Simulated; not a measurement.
# Bi2Cd2I2Se4, r2SCAN: a self-consistent calculation at fixed positions

Program: an electronic-structure code (development build), plane waves with its own PAW datasets. The cell matches entry 4001496 of the Crystallography Open Database, at 0.987 times its volume per atom.

## Input

Lengths are in Å, energies in eV and positions fractional. Keys for the starting density, mixing and convergence are left out.

```yaml
crystal:
  lattice:
    - [0.0, 4.173727, 0.0]
    - [6.799729, -2.086863, 0.0]
    - [0.155868, 0.0, -10.147373]
  atoms:
    - { symbol: Bi, position: [0.28679, 0.57358, 0.31286] }
    - { symbol: Bi, position: [0.71321, 0.42642, 0.68714] }
    - { symbol: Cd, position: [0.0, 0.0, 0.5] }
    - { symbol: Cd, position: [0.0, 0.0, 0.0] }
    - { symbol: I, position: [0.36088, 0.72176, 0.9234] }
    - { symbol: I, position: [0.63912, 0.27824, 0.0766] }
    - { symbol: Se, position: [0.92128, 0.84256, 0.25835] }
    - { symbol: Se, position: [0.07872, 0.15744, 0.74165] }
    - { symbol: Se, position: [0.35803, 0.71606, 0.55798] }
    - { symbol: Se, position: [0.64197, 0.28394, 0.44202] }
kpoints:
  mp_grid: { grid: [5, 3, 2], shift: [0.0, 0.5, 0.0] }
magnetization:
  spin_polarized: false
scf:
  occupations: { method: fermi_dirac }
  lower_state_search: "off"
hamiltonian:
  pseudopotentials: { kind: paw }
  xc: r2scan
basis:
  ecutwfc: 500
```

## Result

- Free energy: -78332.7394 eV per cell, -7833.2739 eV per atom (its zero depends on the PAW datasets)
- Energy extrapolated to zero smearing: -78332.7394 eV per cell
- Valence electrons: 168
- k-points at the start of the run: 16
- Spin: not polarised

Electrons near each atom are the smooth valence density's integral over a sphere (radii in Å: Bi 1.40, Cd 1.40, I 1.40, Se 1.40). The spheres may overlap, only waves up to 11 Å⁻¹ are summed, and the values aren't ionic charges.

| Atom | Electrons |
|---|---|
| Bi 1 | 12.67 |
| Bi 2 | 12.67 |
| Cd 3 | 18.61 |
| Cd 4 | 18.60 |
| I 5 | 15.13 |
| I 6 | 15.13 |
| Se 7 | 15.05 |
| Se 8 | 15.05 |
| Se 9 | 15.04 |
| Se 10 | 15.04 |

Long-wave Fourier components of the smooth valence density, as its integral over the cell times exp(-iG·r), in electrons:

| h k l | d, Å | Re | Im |
|---|---|---|---|
| 0 0 1 | 10.147 | -12.5 | 0.00 |
| 0 1 0 | 6.799 | 18.0 | 0.00 |
| 0 1 1 | 5.689 | 19.1 | 0.00 |
| 0 1 -1 | 5.609 | -1.98 | 0.00 |
| 0 0 2 | 5.074 | 27.0 | 0.00 |
| 0 1 2 | 4.096 | 11.4 | 0.00 |
| 0 1 -2 | 4.037 | 35.8 | 0.00 |
| 1 0 0 | 3.990 | 17.1 | 0.00 |
| 1 -1 0 | 3.990 | 17.1 | 0.00 |
| 1 0 1 | 3.719 | 11.3 | 0.00 |
| 1 -1 -1 | 3.719 | 11.3 | 0.00 |
| 1 0 -1 | 3.708 | -8.49 | 0.00 |
| 1 -1 1 | 3.708 | -8.49 | 0.00 |
| 0 2 0 | 3.400 | -12.1 | 0.00 |

This state isn't known to be the ground state.
